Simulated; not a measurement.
# F4Au2Al2, a composed functional: a self-consistent calculation at fixed positions

Program: an electronic-structure code (development build), plane waves with its own PAW datasets. The cell is a known structure type with other elements put in, at an estimated volume. It was generated, and needn't be a real material.

## Input

Lengths are in Å, energies in eV and positions fractional. Keys for the starting density, mixing and convergence are left out.

```yaml
crystal:
  lattice:
    - [2.959937, 0.0, 0.0]
    - [-1.479969, 2.563382, 0.0]
    - [0.0, 0.0, 12.675368]
  atoms:
    - { symbol: F, position: [0.3333, 0.6667, 0.075] }
    - { symbol: F, position: [0.6666, 0.3333, 0.575] }
    - { symbol: F, position: [0.3333, 0.6667, 0.425] }
    - { symbol: F, position: [0.6667, 0.3334, 0.925] }
    - { symbol: Au, position: [0.3333, 0.6667, 0.25] }
    - { symbol: Au, position: [0.6666, 0.3333, 0.75] }
    - { symbol: Al, position: [0.0, 0.0, 0.0] }
    - { symbol: Al, position: [0.0, 0.0, 0.5] }
kpoints:
  mp_grid: { grid: [7, 7, 2], shift: [0.0, 0.0, 0.5] }
magnetization:
  spin_polarized: false
scf:
  occupations: { method: fermi_dirac, width: 0.0552 }
  lower_state_search: "off"
hamiltonian:
  pseudopotentials: { kind: paw }
  xc: { exchange: r2scan, correlation: pbe }
basis:
  ecutwfc: 500
```

## Result

- Free energy: -30640.0500 eV per cell, -3830.0062 eV per atom (its zero depends on the PAW datasets)
- Energy extrapolated to zero smearing: -30640.0431 eV per cell
- Valence electrons: 72
- k-points at the start of the run: 49
- Spin: not polarised

Electrons near each atom are the smooth valence density's integral over a sphere (radii in Å: F 0.96, Au 1.40, Al 1.40). The spheres may overlap, only waves up to 11 Å⁻¹ are summed, and the values aren't ionic charges.

| Atom | Electrons |
|---|---|
| F 1 | 6.86 |
| F 2 | 6.86 |
| F 3 | 6.86 |
| F 4 | 6.86 |
| Au 5 | 17.92 |
| Au 6 | 17.92 |
| Al 7 | 3.03 |
| Al 8 | 3.03 |

Long-wave Fourier components of the smooth valence density, as its integral over the cell times exp(-iG·r), in electrons:

| h k l | d, Å | Re | Im |
|---|---|---|---|
| 0 0 2 | 6.338 | -15.0 | 0.00 |
| 0 0 4 | 3.169 | 19.1 | 0.00 |
| 0 1 0 | 2.563 | -19.7 | 0.00 |
| 1 -1 0 | 2.563 | -19.7 | -0.01 |
| 1 0 0 | 2.563 | -19.7 | 0.00 |
| 0 1 1 | 2.513 | 24.6 | 0.00 |
| 0 1 -1 | 2.513 | -24.6 | 0.00 |
| 1 -1 1 | 2.513 | 24.6 | 0.01 |
| 1 -1 -1 | 2.513 | -24.6 | -0.01 |
| 1 0 1 | 2.513 | -24.6 | -0.01 |
| 1 0 -1 | 2.513 | 24.6 | 0.01 |
| 0 1 2 | 2.376 | 3.66 | 0.00 |
| 0 1 -2 | 2.376 | 3.66 | 0.00 |
| 1 -1 2 | 2.376 | 3.66 | 0.00 |

This state isn't known to be the ground state.
